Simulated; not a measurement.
# Li2Fe2Se6, a composed functional: a self-consistent calculation at fixed positions

Program: an electronic-structure code (development build), plane waves with its own PAW datasets. The cell is a known structure type with other elements put in, at an estimated volume. It was generated, and needn't be a real material.

## Input

Lengths are in Å, energies in eV and positions fractional. Keys for the starting density, mixing and convergence are left out.

```yaml
crystal:
  lattice:
    - [3.765517, 0.0, 0.0]
    - [1.882759, -5.82812, 0.0]
    - [0.0, 0.0, -8.704388]
  atoms:
    - { symbol: Li, position: [0.75579, 0.48842, 0.75] }
    - { symbol: Li, position: [0.24421, 0.51158, 0.25] }
    - { symbol: Fe, position: [0.0, 0.0, 0.0] }
    - { symbol: Fe, position: [0.0, 0.0, 0.5] }
    - { symbol: Se, position: [0.35775, 0.2845, 0.94392] }
    - { symbol: Se, position: [0.64225, 0.7155, 0.44392] }
    - { symbol: Se, position: [0.64225, 0.7155, 0.05608] }
    - { symbol: Se, position: [0.35775, 0.2845, 0.55608] }
    - { symbol: Se, position: [0.08329, 0.83342, 0.75] }
    - { symbol: Se, position: [0.91671, 0.16658, 0.25] }
kpoints:
  mp_grid: { grid: [5, 3, 2], shift: [0.5, 0.5, 0.5] }
magnetization:
  spin_polarized: false
scf:
  occupations: { method: fermi_dirac, width: 0.0598 }
  lower_state_search: "off"
hamiltonian:
  pseudopotentials: { kind: paw }
  xc:
    exchange: { pbe: { weight: 1.0, kappa: 0.615, mu: 0.1586 } }
    correlation: pbesol
basis:
  ecutwfc: 420
```

## Result

- Free energy: -41981.1284 eV per cell, -4198.1128 eV per atom (its zero depends on the PAW datasets)
- Energy extrapolated to zero smearing: -41981.0830 eV per cell
- Valence electrons: 134
- k-points at the start of the run: 8
- Spin: not polarised

Electrons near each atom are the smooth valence density's integral over a sphere (radii in Å: Li 1.40, Fe 1.40, Se 1.40). The spheres may overlap, only waves up to 11 Å⁻¹ are summed, and the values aren't ionic charges.

| Atom | Electrons |
|---|---|
| Li 1 | 2.59 |
| Li 2 | 2.59 |
| Fe 3 | 15.70 |
| Fe 4 | 15.70 |
| Se 5 | 14.85 |
| Se 6 | 14.85 |
| Se 7 | 14.85 |
| Se 8 | 14.85 |
| Se 9 | 14.98 |
| Se 10 | 14.98 |

Long-wave Fourier components of the smooth valence density, as its integral over the cell times exp(-iG·r), in electrons:

| h k l | d, Å | Re | Im |
|---|---|---|---|
| 0 1 0 | 5.828 | 26.0 | 0.00 |
| 0 1 1 | 4.843 | -4.87 | 0.00 |
| 0 1 -1 | 4.843 | 4.87 | 0.00 |
| 0 0 2 | 4.352 | 36.0 | 0.00 |
| 1 0 0 | 3.583 | 15.8 | 0.00 |
| 1 1 0 | 3.583 | 15.8 | 0.00 |
| 0 1 2 | 3.487 | 8.94 | 0.00 |
| 0 1 -2 | 3.487 | 8.94 | 0.00 |
| 1 0 1 | 3.313 | 20.1 | 0.00 |
| 1 0 -1 | 3.313 | -20.1 | 0.00 |
| 1 1 1 | 3.313 | -20.1 | 0.00 |
| 1 1 -1 | 3.313 | 20.1 | 0.00 |
| 0 2 0 | 2.914 | -23.2 | 0.00 |
| 1 0 2 | 2.766 | -15.8 | 0.00 |

This state isn't known to be the ground state.
